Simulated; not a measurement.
# AuPbTb, r2SCAN0: a self-consistent calculation at fixed positions

Program: an electronic-structure code (development build), plane waves with its own PAW datasets. The cell is strained, with displaced atoms. It was generated, and needn't be a real material.

## Input

Lengths are in Å, energies in eV and positions fractional. Keys for the starting density, mixing and convergence are left out.

```yaml
crystal:
  lattice:
    - [-0.065427, 3.433574, 3.44192]
    - [3.33627, 0.014611, 3.361882]
    - [3.410014, 3.427281, -0.059134]
  atoms:
    - { symbol: Au, position: [0.210865, 0.249064, 0.263424] }
    - { symbol: Pb, position: [0.961984, 0.003428, 0.991002] }
    - { symbol: Tb, position: [0.516721, 0.52482, 0.506267], spin: 6.0 }
kpoints:
  mp_grid: { grid: [3, 3, 3], shift: [0, 0, 0] }
magnetization:
  spin_polarized: true
scf:
  occupations: { method: fermi_dirac, width: 0.0187 }
hamiltonian:
  pseudopotentials: { kind: paw }
  xc: r2scan0
basis:
  ecutwfc: 500
```

## Result

The hybrid ran on the mesh above. Its free energy and density were then corrected to a 5×5×5 mesh, by adding the change that an r2SCAN run showed between the two meshes.

- Free energy: -35035.3554 eV per cell, -11678.4518 eV per atom (its zero depends on the PAW datasets)
- Valence electrons: 52
- k-points at the start of the run: 14
- Spin: collinear
- Total spin moment of the cell: about 6.0 μB

Electrons near each atom are the smooth valence density's integral over a sphere (radii in Å: Au 1.40, Pb 1.40, Tb 1.40). The spheres may overlap, only waves up to 11 Å⁻¹ are summed, and the values aren't ionic charges. The spin moments are the program's own, from other spheres that don't overlap.

| Atom | Electrons | Spin moment, μB |
|---|---|---|
| Au 1 | 18.03 | -0.03 |
| Pb 2 | 12.16 | -0.04 |
| Tb 3 | 16.63 | 6.05 |

Long-wave Fourier components of the smooth valence density, as its integral over the cell times exp(-iG·r), in electrons:

| h k l | d, Å | Re | Im |
|---|---|---|---|
| 1 0 0 | 4.007 | -0.76 | -10.3 |
| 0 0 1 | 3.997 | -5.31 | -13.3 |
| 1 1 1 | 3.906 | -6.25 | 20.6 |
| 0 1 0 | 3.884 | -3.82 | -12.3 |
| 1 1 0 | 3.429 | 7.81 | -4.67 |
| 1 0 1 | 3.423 | 7.68 | -1.42 |
| 0 1 1 | 3.404 | 7.78 | -1.12 |
| 1 0 -1 | 2.466 | 24.4 | 3.53 |
| 2 1 1 | 2.430 | 22.3 | 2.83 |
| 1 1 2 | 2.417 | 23.6 | -0.54 |
| 0 1 -1 | 2.415 | 24.3 | -0.69 |
| 1 -1 0 | 2.410 | 23.8 | 4.13 |
| 1 2 1 | 2.368 | 22.6 | -1.14 |
| 2 1 0 | 2.093 | -7.06 | 11.5 |

This state isn't known to be the ground state. A hybrid can settle in a wrong state on a partly filled d or f shell, so these values are doubtful.
